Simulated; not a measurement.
# Si2C2, HSE06: a self-consistent calculation at fixed positions

Program: an electronic-structure code (development build), plane waves with its own PAW datasets. The cell is strained, with displaced atoms. It was generated, and needn't be a real material.

## Input

Lengths are in Å, energies in eV and positions fractional. Keys for the starting density, mixing and convergence are left out.

```yaml
crystal:
  lattice:
    - [1.507156, 2.731038, -0.030688]
    - [-1.500381, 2.727127, -0.02672]
    - [-0.006512, -0.054394, 5.221002]
  atoms:
    - { symbol: Si, position: [0.329669, 0.373426, 0.024828] }
    - { symbol: Si, position: [0.647129, 0.714617, 0.498445] }
    - { symbol: C, position: [0.383242, 0.250519, 0.374561] }
    - { symbol: C, position: [0.682709, 0.678745, 0.912528] }
kpoints:
  mp_grid: { grid: [5, 5, 2], shift: [0, 0, 0] }
magnetization:
  spin_polarized: false
scf:
  occupations: { method: fermi_dirac }
hamiltonian:
  pseudopotentials: { kind: paw }
  xc: hse06
basis:
  ecutwfc: 420
```

## Result

The hybrid ran on the mesh above. Its free energy and density were then corrected to a 7×7×4 mesh, by adding the change that a PBE run showed between the two meshes.

- Free energy: -1773.2879 eV per cell, -443.3220 eV per atom (its zero depends on the PAW datasets)
- Valence electrons: 16
- k-points at the start of the run: 26
- Spin: not polarised

Electrons near each atom are the smooth valence density's integral over a sphere (radii in Å: Si 1.40, C 1.06). The spheres may overlap, only waves up to 11 Å⁻¹ are summed, and the values aren't ionic charges.

| Atom | Electrons |
|---|---|
| Si 1 | 4.64 |
| Si 2 | 4.43 |
| C 3 | 4.39 |
| C 4 | 4.15 |

Long-wave Fourier components of the smooth valence density, as its integral over the cell times exp(-iG·r), in electrons:

| h k l | d, Å | Re | Im |
|---|---|---|---|
| 0 0 1 | 5.220 | 0.51 | -1.06 |
| 1 1 0 | 2.729 | -3.79 | 0.15 |
| 1 0 0 | 2.637 | -3.28 | 0.45 |
| 0 1 0 | 2.631 | -1.50 | -0.18 |
| 0 0 2 | 2.610 | 2.24 | 3.97 |
| 1 1 -1 | 2.439 | -1.83 | -1.85 |
| 1 1 1 | 2.398 | 1.83 | -1.17 |
| 1 0 -1 | 2.365 | 2.20 | 0.98 |
| 0 1 -1 | 2.357 | 1.30 | 2.48 |
| 0 1 1 | 2.342 | -3.05 | 1.67 |
| 1 0 1 | 2.342 | -1.36 | 2.28 |
| 1 1 -2 | 1.906 | -0.31 | 1.02 |
| 1 1 2 | 1.867 | -0.46 | -1.69 |
| 1 0 -2 | 1.867 | -0.09 | 1.61 |

This state isn't known to be the ground state.
